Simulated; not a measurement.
# Ce2Os4, PBE: a self-consistent calculation at fixed positions

Program: an electronic-structure code (development build), plane waves with its own PAW datasets. The cell matches entry 1524182 of the Crystallography Open Database, at 1.031 times its volume per atom.

## Input

Lengths are in Å, energies in eV and positions fractional. Keys for the starting density, mixing and convergence are left out.

```yaml
crystal:
  lattice:
    - [0.0, 3.826434, 3.826434]
    - [3.826434, 0.0, 3.826434]
    - [3.826434, 3.826434, 0.0]
  atoms:
    - { symbol: Ce, position: [0.0, 0.0, 0.0] }
    - { symbol: Ce, position: [0.25, 0.25, 0.25] }
    - { symbol: Os, position: [0.625, 0.625, 0.625] }
    - { symbol: Os, position: [0.125, 0.625, 0.625] }
    - { symbol: Os, position: [0.625, 0.625, 0.125] }
    - { symbol: Os, position: [0.625, 0.125, 0.625] }
kpoints:
  mp_grid: { grid: [4, 4, 4], shift: [0.0, 0.0, 0.0] }
magnetization:
  spin_polarized: false
scf:
  occupations: { method: gaussian, width: 0.0179 }
  lower_state_search: "off"
hamiltonian:
  pseudopotentials: { kind: paw }
  xc: pbe
basis:
  ecutwfc: 420
```

## Result

- Free energy: -58690.6364 eV per cell, -9781.7727 eV per atom (its zero depends on the PAW datasets)
- Energy extrapolated to zero smearing: -58690.6352 eV per cell
- Valence electrons: 88
- k-points at the start of the run: 8
- Spin: not polarised

Electrons near each atom are the smooth valence density's integral over a sphere (radii in Å: Ce 1.40, Os 1.40). The spheres may overlap, only waves up to 11 Å⁻¹ are summed, and the values aren't ionic charges.

| Atom | Electrons |
|---|---|
| Ce 1 | 9.49 |
| Ce 2 | 9.49 |
| Os 3 | 14.94 |
| Os 4 | 14.94 |
| Os 5 | 14.94 |
| Os 6 | 14.94 |

Long-wave Fourier components of the smooth valence density, as its integral over the cell times exp(-iG·r), in electrons:

| h k l | d, Å | Re | Im |
|---|---|---|---|
| 0 0 1 | 4.418 | -9.71 | 9.71 |
| 0 1 0 | 4.418 | -9.71 | 9.71 |
| 1 0 0 | 4.418 | -9.71 | 9.71 |
| 1 1 1 | 4.418 | -9.71 | -9.71 |
| 0 1 -1 | 2.706 | 7.30 | 0.00 |
| 1 0 -1 | 2.706 | 7.30 | 0.00 |
| 1 1 2 | 2.706 | 7.30 | 0.00 |
| 1 2 1 | 2.706 | 7.30 | 0.00 |
| 1 -1 0 | 2.706 | 7.30 | 0.00 |
| 2 1 1 | 2.706 | 7.30 | 0.00 |
| 0 1 2 | 2.307 | 11.7 | 11.7 |
| 0 2 1 | 2.307 | 11.7 | 11.7 |
| 1 0 2 | 2.307 | 11.7 | 11.7 |
| 1 1 -1 | 2.307 | 11.7 | -11.7 |

This state isn't known to be the ground state.
